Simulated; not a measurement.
# Cs2Gd2Bi2S6, a composed functional: a self-consistent calculation at fixed positions

Program: an electronic-structure code (development build), plane waves with its own PAW datasets. The cell is a known structure type with other elements put in, then strained and with its atoms displaced. It was generated, and needn't be a real material.

## Input

Lengths are in Å, energies in eV and positions fractional. Keys for the starting density, mixing and convergence are left out.

```yaml
crystal:
  lattice:
    - [4.266043, 0.040205, -0.022748]
    - [2.058384, -7.839916, -0.129361]
    - [0.059121, -0.165184, -10.7689]
  atoms:
    - { symbol: Cs, position: [0.6802, 0.549364, 0.756006] }
    - { symbol: Cs, position: [0.230845, 0.506775, 0.237967] }
    - { symbol: Gd, position: [0.014661, 0.999854, 0.005007] }
    - { symbol: Gd, position: [0.015386, 0.006255, 0.494513] }
    - { symbol: Bi, position: [0.457363, 0.099902, 0.745134] }
    - { symbol: Bi, position: [0.580396, 0.914347, 0.243662] }
    - { symbol: S, position: [0.315692, 0.242255, 0.969866] }
    - { symbol: S, position: [0.672006, 0.747402, 0.451006] }
    - { symbol: S, position: [0.589395, 0.753194, 0.032481] }
    - { symbol: S, position: [0.333288, 0.244431, 0.536363] }
    - { symbol: S, position: [0.101757, 0.875383, 0.755347] }
    - { symbol: S, position: [0.943841, 0.127784, 0.250157] }
kpoints:
  mp_grid: { grid: [4, 3, 2], shift: [0.0, 0.5, 0.0] }
magnetization:
  spin_polarized: false
scf:
  occupations: { method: fermi_dirac }
  lower_state_search: "off"
hamiltonian:
  pseudopotentials: { kind: paw }
  xc: { exchange: { rpbe: 0.12, pbe: 0.88 }, correlation: vwn5 }
basis:
  ecutwfc: 420
```

## Result

- Free energy: -60798.7670 eV per cell, -5066.5639 eV per atom (its zero depends on the PAW datasets)
- Energy extrapolated to zero smearing: -60798.4895 eV per cell
- Valence electrons: 120
- k-points at the start of the run: 14
- Spin: not polarised

Electrons near each atom are the smooth valence density's integral over a sphere (radii in Å: Cs 1.40, Gd 1.40, Bi 1.40, S 1.32). The spheres may overlap, only waves up to 11 Å⁻¹ are summed, and the values aren't ionic charges.

| Atom | Electrons |
|---|---|
| Cs 1 | 6.72 |
| Cs 2 | 6.71 |
| Gd 3 | 15.91 |
| Gd 4 | 15.88 |
| Bi 5 | 12.86 |
| Bi 6 | 12.90 |
| S 7 | 5.36 |
| S 8 | 5.35 |
| S 9 | 5.38 |
| S 10 | 5.40 |
| S 11 | 5.39 |
| S 12 | 5.42 |

Long-wave Fourier components of the smooth valence density, as its integral over the cell times exp(-iG·r), in electrons:

| h k l | d, Å | Re | Im |
|---|---|---|---|
| 0 0 1 | 10.765 | 1.47 | -1.65 |
| 0 1 0 | 7.856 | 48.3 | 0.92 |
| 0 1 1 | 6.440 | 9.26 | 0.24 |
| 0 1 -1 | 6.256 | -9.67 | 2.58 |
| 0 0 2 | 5.382 | 1.42 | -1.17 |
| 0 1 2 | 4.505 | 12.5 | -2.51 |
| 0 1 -2 | 4.378 | 14.8 | -1.18 |
| 1 0 0 | 4.136 | 3.65 | -3.13 |
| 1 1 0 | 4.096 | 0.83 | -2.87 |
| 0 2 0 | 3.928 | 26.1 | -5.33 |
| 1 0 1 | 3.865 | 4.06 | -5.58 |
| 1 0 -1 | 3.857 | -6.28 | 2.83 |
| 1 1 1 | 3.853 | 1.93 | -0.09 |
| 1 1 -1 | 3.805 | 0.00 | -2.18 |

This state isn't known to be the ground state.
